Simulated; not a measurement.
# S8Cu4Cd2Ge2, r2SCAN: a self-consistent calculation at fixed positions

Program: an electronic-structure code (development build), plane waves with its own PAW datasets. The cell is strained, with displaced atoms. It was generated, and needn't be a real material.

## Input

Lengths are in Å, energies in eV and positions fractional. Keys for the starting density, mixing and convergence are left out.

```yaml
crystal:
  lattice:
    - [7.421724, -0.023962, -0.100782]
    - [-0.02042, 6.635625, 0.126111]
    - [-0.08253, 0.121186, 6.08236]
  atoms:
    - { symbol: S, position: [0.250213, 0.361278, 0.376966] }
    - { symbol: S, position: [0.280452, 0.675746, 0.880346] }
    - { symbol: S, position: [0.800696, 0.319589, 0.373017] }
    - { symbol: S, position: [0.731886, 0.647284, 0.855102] }
    - { symbol: S, position: [0.998972, 0.207315, 0.820923] }
    - { symbol: S, position: [0.439302, 0.795776, 0.323454] }
    - { symbol: Cu, position: [0.293793, 0.341019, 0.023749] }
    - { symbol: Cu, position: [0.24933, 0.677967, 0.4972] }
    - { symbol: Cu, position: [0.750467, 0.348598, 0.968055] }
    - { symbol: Cu, position: [0.758508, 0.668902, 0.507257] }
    - { symbol: S, position: [0.976121, 0.821249, 0.418531] }
    - { symbol: S, position: [0.503681, 0.141389, 0.911713] }
    - { symbol: Cd, position: [0.981722, 0.830462, 0.007924] }
    - { symbol: Cd, position: [0.486273, 0.132895, 0.509351] }
    - { symbol: Ge, position: [0.99718, 0.178268, 0.470412] }
    - { symbol: Ge, position: [0.502429, 0.852718, 0.001749] }
kpoints:
  mp_grid: { grid: [3, 3, 3], shift: [0.0, 0.5, 0.5] }
magnetization:
  spin_polarized: false
scf:
  occupations: { method: fermi_dirac }
  lower_state_search: "off"
hamiltonian:
  pseudopotentials: { kind: paw }
  xc: r2scan
basis:
  ecutwfc: 500
```

## Result

- Free energy: -58916.2059 eV per cell, -3682.2629 eV per atom (its zero depends on the PAW datasets)
- Energy extrapolated to zero smearing: -58916.2057 eV per cell
- Valence electrons: 192
- k-points at the start of the run: 14
- Spin: not polarised

Electrons near each atom are the smooth valence density's integral over a sphere (radii in Å: S 1.32, Cu 1.40, Cd 1.40, Ge 1.40). The spheres may overlap, only waves up to 11 Å⁻¹ are summed, and the values aren't ionic charges.

| Atom | Electrons |
|---|---|
| S 1 | 5.57 |
| S 2 | 5.56 |
| S 3 | 5.95 |
| S 4 | 5.72 |
| S 5 | 5.49 |
| S 6 | 5.98 |
| Cu 7 | 18.77 |
| Cu 8 | 19.30 |
| Cu 9 | 18.90 |
| Cu 10 | 19.04 |
| S 11 | 5.73 |
| S 12 | 5.84 |
| Cd 13 | 18.78 |
| Cd 14 | 18.76 |
| Ge 15 | 13.98 |
| Ge 16 | 13.95 |

Long-wave Fourier components of the smooth valence density, as the integral over the cell of the density times exp(-iG·r), in electrons:

| h k l | d, Å | Re | Im |
|---|---|---|---|
| 1 0 0 | 7.420 | -3.42 | 0.35 |
| 0 1 0 | 6.632 | -5.03 | 3.98 |
| 0 0 1 | 6.077 | -0.78 | -0.34 |
| 1 -1 0 | 4.958 | -3.62 | -9.97 |
| 1 1 0 | 4.931 | -4.16 | 7.10 |
| 1 0 -1 | 4.765 | 7.42 | 5.63 |
| 1 0 1 | 4.641 | -9.34 | 1.97 |
| 0 1 1 | 4.570 | -2.71 | -12.1 |
| 0 1 -1 | 4.396 | -3.79 | -9.61 |
| 1 -1 -1 | 3.933 | 3.02 | -0.58 |
| 1 1 1 | 3.850 | 10.1 | 6.89 |
| 1 1 -1 | 3.809 | 2.90 | 5.33 |
| 1 -1 1 | 3.756 | 14.2 | -8.33 |
| 2 0 0 | 3.710 | -10.1 | 22.2 |

This state isn't known to be the ground state.
